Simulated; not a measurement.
# Fe10Ge6, r2SCAN: a self-consistent calculation at fixed positions

Program: an electronic-structure code (development build), plane waves with its own PAW datasets. The cell is a known structure type with other elements put in, at an estimated volume. It was generated, and needn't be a real material.

## Input

Lengths are in Å, energies in eV and positions fractional. Keys for the starting density, mixing and convergence are left out.

```yaml
crystal:
  lattice:
    - [3.404559, 5.896864, 0.0]
    - [-3.404559, 5.896864, 0.0]
    - [0.0, 0.0, 4.749957]
  atoms:
    - { symbol: Fe, position: [0.33333, 0.33334, 0.0] }
    - { symbol: Fe, position: [0.66666, 0.66667, 0.5] }
    - { symbol: Fe, position: [0.66667, 0.66666, 0.0] }
    - { symbol: Fe, position: [0.33334, 0.33333, 0.5] }
    - { symbol: Fe, position: [0.2294, 0.7706, 0.25] }
    - { symbol: Fe, position: [0.2294, 0.0, 0.75] }
    - { symbol: Fe, position: [0.0, 0.2294, 0.25] }
    - { symbol: Fe, position: [0.7706, 0.2294, 0.75] }
    - { symbol: Fe, position: [0.7706, 0.0, 0.25] }
    - { symbol: Fe, position: [0.0, 0.7706, 0.75] }
    - { symbol: Ge, position: [0.604, 0.396, 0.25] }
    - { symbol: Ge, position: [0.604, 0.0, 0.75] }
    - { symbol: Ge, position: [0.0, 0.604, 0.25] }
    - { symbol: Ge, position: [0.396, 0.604, 0.75] }
    - { symbol: Ge, position: [0.396, 0.0, 0.25] }
    - { symbol: Ge, position: [0.0, 0.396, 0.75] }
kpoints:
  mp_grid: { grid: [3, 3, 4], shift: [0.0, 0.0, 0.5] }
magnetization:
  spin_polarized: false
scf:
  occupations: { method: fermi_dirac, width: 0.1435 }
  lower_state_search: "off"
hamiltonian:
  pseudopotentials: { kind: paw }
  xc: r2scan
basis:
  ecutwfc: 500
```

## Result

- Free energy: -70669.2181 eV per cell, -4416.8261 eV per atom (its zero depends on the PAW datasets)
- Energy extrapolated to zero smearing: -70668.4263 eV per cell
- Valence electrons: 244
- k-points at the start of the run: 6
- Spin: not polarised

Electrons near each atom are the smooth valence density's integral over a sphere (radii in Å: Fe 1.40, Ge 1.40). The spheres may overlap, only waves up to 11 Å⁻¹ are summed, and the values aren't ionic charges.

| Atom | Electrons |
|---|---|
| Fe 1 | 16.39 |
| Fe 2 | 16.39 |
| Fe 3 | 16.39 |
| Fe 4 | 16.39 |
| Fe 5 | 15.90 |
| Fe 6 | 15.90 |
| Fe 7 | 15.90 |
| Fe 8 | 15.90 |
| Fe 9 | 15.90 |
| Fe 10 | 15.90 |
| Ge 11 | 13.68 |
| Ge 12 | 13.68 |
| Ge 13 | 13.68 |
| Ge 14 | 13.68 |
| Ge 15 | 13.68 |
| Ge 16 | 13.68 |

Long-wave Fourier components of the smooth valence density, as its integral over the cell times exp(-iG·r), in electrons:

| h k l | d, Å | Re | Im |
|---|---|---|---|
| 0 1 0 | 5.897 | -7.11 | 0.00 |
| 1 0 0 | 5.897 | -7.11 | 0.00 |
| 1 1 0 | 5.897 | -7.11 | 0.00 |
| 1 -1 0 | 3.405 | 4.45 | 0.00 |
| 2 1 0 | 3.405 | 4.45 | 0.00 |
| 1 2 0 | 3.405 | 4.45 | 0.00 |
| 0 2 0 | 2.948 | -14.9 | 0.00 |
| 2 0 0 | 2.948 | -14.9 | 0.00 |
| 2 2 0 | 2.948 | -14.9 | 0.00 |
| 1 -1 1 | 2.767 | -2.56 | 0.00 |
| 1 -1 -1 | 2.767 | 2.56 | 0.00 |
| 1 2 1 | 2.767 | -2.56 | 0.00 |
| 1 2 -1 | 2.767 | 2.56 | 0.00 |
| 2 1 1 | 2.767 | 2.56 | 0.00 |

This state isn't known to be the ground state.
